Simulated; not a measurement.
# Pt3Er, r2SCAN: a self-consistent calculation at fixed positions

Program: an electronic-structure code (development build), plane waves with its own PAW datasets. The cell is a known structure type with other elements put in, at an estimated volume. It was generated, and needn't be a real material.

## Input

Lengths are in Å, energies in eV and positions fractional. Keys for the starting density, mixing and convergence are left out.

```yaml
crystal:
  lattice:
    - [4.118323, 0.0, 0.0]
    - [0.0, 4.118323, 0.0]
    - [0.0, 0.0, 4.118323]
  atoms:
    - { symbol: Pt, position: [0.0, 0.5, 0.5] }
    - { symbol: Pt, position: [0.5, 0.0, 0.5] }
    - { symbol: Pt, position: [0.5, 0.5, 0.0] }
    - { symbol: Er, position: [0.0, 0.0, 0.0] }
kpoints:
  mp_grid: { grid: [5, 5, 5], shift: [0.5, 0.5, 0.5] }
magnetization:
  spin_polarized: false
scf:
  occupations: { method: cold, width: 0.037 }
hamiltonian:
  pseudopotentials: { kind: paw }
  xc: r2scan
basis:
  ecutwfc: 500
```

## Result

- Free energy: -49710.2929 eV per cell, -12427.5732 eV per atom (its zero depends on the PAW datasets)
- Energy extrapolated to zero smearing: -49710.2931 eV per cell
- Valence electrons: 76
- k-points at the start of the run: 63 (the crystal's symmetry wasn't imposed)
- Spin: not polarised

Electrons near each atom are the smooth valence density's integral over a sphere (radii in Å: Pt 1.40, Er 1.40). The spheres may overlap, only waves up to 11 Å⁻¹ are summed, and the values aren't ionic charges.

| Atom | Electrons |
|---|---|
| Pt 1 | 16.99 |
| Pt 2 | 16.99 |
| Pt 3 | 16.99 |
| Er 4 | 20.15 |

Long-wave Fourier components of the smooth valence density, as its integral over the cell times exp(-iG·r), in electrons:

| h k l | d, Å | Re | Im |
|---|---|---|---|
| 0 0 1 | 4.118 | 3.54 | 0.00 |
| 0 1 0 | 4.118 | 3.54 | 0.00 |
| 1 0 0 | 4.118 | 3.54 | 0.00 |
| 0 1 1 | 2.912 | 3.62 | 0.00 |
| 0 1 -1 | 2.912 | 3.62 | 0.00 |
| 1 0 1 | 2.912 | 3.62 | 0.00 |
| 1 0 -1 | 2.912 | 3.62 | 0.00 |
| 1 1 0 | 2.912 | 3.62 | 0.00 |
| 1 -1 0 | 2.912 | 3.62 | 0.00 |
| 1 1 1 | 2.378 | 37.1 | 0.00 |
| 1 1 -1 | 2.378 | 37.1 | 0.00 |
| 1 -1 1 | 2.378 | 37.1 | 0.00 |
| 1 -1 -1 | 2.378 | 37.1 | 0.00 |
| 0 0 2 | 2.059 | 30.6 | 0.00 |

This state isn't known to be the ground state.
